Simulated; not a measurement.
# Sr2H2Br2, a composed functional: a self-consistent calculation at fixed positions

Program: an electronic-structure code (development build), plane waves with its own PAW datasets. The cell matches entry 9009182 of the Crystallography Open Database, at 1.026 times its volume per atom.

## Input

Lengths are in Å, energies in eV and positions fractional. Keys for the starting density, mixing and convergence are left out.

```yaml
crystal:
  lattice:
    - [4.290615, 0.0, 0.0]
    - [0.0, 4.290615, 0.0]
    - [0.0, 0.0, 7.352747]
  atoms:
    - { symbol: Sr, position: [0.0, 0.5, 0.155] }
    - { symbol: Sr, position: [0.5, 0.0, 0.845] }
    - { symbol: H, position: [0.0, 0.0, 0.0] }
    - { symbol: H, position: [0.5, 0.5, 0.0] }
    - { symbol: Br, position: [0.0, 0.5, 0.68] }
    - { symbol: Br, position: [0.5, 0.0, 0.32] }
kpoints:
  mp_grid: { grid: [3, 3, 1], shift: [0, 0, 0] }
magnetization:
  spin_polarized: false
scf:
  occupations: { method: fermi_dirac, width: 0.0946 }
hamiltonian:
  pseudopotentials: { kind: paw }
  xc:
    exchange: hjs_pbesol
    correlation: pbesol
    exx: { coeff: 0.348, omega: 0.165 }
basis:
  ecutwfc: 420
```

## Result

The hybrid ran on the mesh above. Its free energy and density were then corrected to a 4×4×3 mesh, by adding the change that a PBEsol run showed between the two meshes.

- Free energy: -12587.7053 eV per cell, -2097.9509 eV per atom (its zero depends on the PAW datasets)
- Valence electrons: 36
- k-points at the start of the run: 3
- Spin: not polarised

Electrons near each atom are the smooth valence density's integral over a sphere (radii in Å: Sr 1.40, H 0.66, Br 1.40). The spheres may overlap, only waves up to 11 Å⁻¹ are summed, and the values aren't ionic charges.

| Atom | Electrons |
|---|---|
| Sr 1 | 7.99 |
| Sr 2 | 7.99 |
| H 3 | 0.67 |
| H 4 | 0.67 |
| Br 5 | 6.12 |
| Br 6 | 6.12 |

Long-wave Fourier components of the smooth valence density, as its integral over the cell times exp(-iG·r), in electrons:

| h k l | d, Å | Re | Im |
|---|---|---|---|
| 0 0 1 | 7.353 | 6.31 | 0.00 |
| 0 1 1 | 3.706 | 0.00 | 2.18 |
| 0 1 -1 | 3.706 | 0.00 | -2.18 |
| 1 0 1 | 3.706 | 0.00 | -2.18 |
| 1 0 -1 | 3.706 | 0.00 | 2.18 |
| 0 0 2 | 3.676 | -7.29 | 0.00 |
| 1 1 0 | 3.034 | -13.5 | 0.00 |
| 1 -1 0 | 3.034 | -13.5 | 0.00 |
| 1 1 1 | 2.805 | -1.11 | 0.00 |
| 1 1 -1 | 2.805 | -1.11 | 0.00 |
| 1 -1 1 | 2.805 | -1.11 | 0.00 |
| 1 -1 -1 | 2.805 | -1.11 | 0.00 |
| 0 1 2 | 2.792 | 0.00 | 11.7 |
| 0 1 -2 | 2.792 | 0.00 | -11.7 |

This state isn't known to be the ground state.
